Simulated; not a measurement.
# Ba2Br2F2, PBE: a self-consistent calculation at fixed positions

Program: an electronic-structure code (development build), plane waves with its own PAW datasets. The cell is strained, with displaced atoms. It was generated, and needn't be a real material.

## Input

Lengths are in Å, energies in eV and positions fractional. Keys for the starting density, mixing and convergence are left out.

```yaml
crystal:
  lattice:
    - [4.409262, 0.002445, -0.001079]
    - [0.002445, 4.40867, 0.009365]
    - [-0.001781, 0.015459, 7.302822]
  atoms:
    - { symbol: Ba, position: [0.260499, 0.237894, 0.193267] }
    - { symbol: Ba, position: [0.770452, 0.773688, 0.822524] }
    - { symbol: Br, position: [0.261128, 0.285089, 0.656124] }
    - { symbol: Br, position: [0.737008, 0.769409, 0.359903] }
    - { symbol: F, position: [0.737585, 0.215142, 0.994049] }
    - { symbol: F, position: [0.19519, 0.688788, 0.991136] }
kpoints:
  mp_grid: { grid: [4, 4, 3], shift: [0.5, 0.0, 0.0] }
magnetization:
  spin_polarized: false
scf:
  occupations: { method: fermi_dirac }
  lower_state_search: "off"
hamiltonian:
  pseudopotentials: { kind: paw }
  xc: pbe
basis:
  ecutwfc: 420
```

## Result

- Free energy: -19094.4783 eV per cell, -3182.4130 eV per atom (its zero depends on the PAW datasets)
- Energy extrapolated to zero smearing: -19094.4783 eV per cell
- Valence electrons: 48
- k-points at the start of the run: 24
- Spin: not polarised

Electrons near each atom are the smooth valence density's integral over a sphere (radii in Å: Ba 1.40, Br 1.40, F 0.96). The spheres may overlap, only waves up to 11 Å⁻¹ are summed, and the values aren't ionic charges.

| Atom | Electrons |
|---|---|
| Ba 1 | 7.38 |
| Ba 2 | 7.48 |
| Br 3 | 6.15 |
| Br 4 | 6.14 |
| F 5 | 6.74 |
| F 6 | 6.75 |

Long-wave Fourier components of the smooth valence density, as its integral over the cell times exp(-iG·r), in electrons:

| h k l | d, Å | Re | Im |
|---|---|---|---|
| 0 0 1 | 7.303 | 12.6 | 0.75 |
| 1 0 0 | 4.409 | 1.29 | 0.35 |
| 0 1 0 | 4.409 | -0.17 | -0.27 |
| 0 1 1 | 3.781 | -2.88 | -1.15 |
| 1 0 -1 | 3.775 | 4.40 | -0.48 |
| 1 0 1 | 3.774 | -0.15 | 1.45 |
| 0 1 -1 | 3.767 | 2.18 | 0.70 |
| 0 0 2 | 3.651 | 3.30 | 1.98 |
| 1 1 0 | 3.119 | -3.78 | 7.40 |
| 1 -1 0 | 3.116 | 2.25 | 1.68 |
| 1 1 1 | 2.871 | 8.23 | 5.65 |
| 1 -1 -1 | 2.869 | -10.9 | 0.70 |
| 1 1 -1 | 2.866 | 11.4 | 4.52 |
| 1 -1 1 | 2.862 | -11.8 | -0.11 |

This state isn't known to be the ground state.
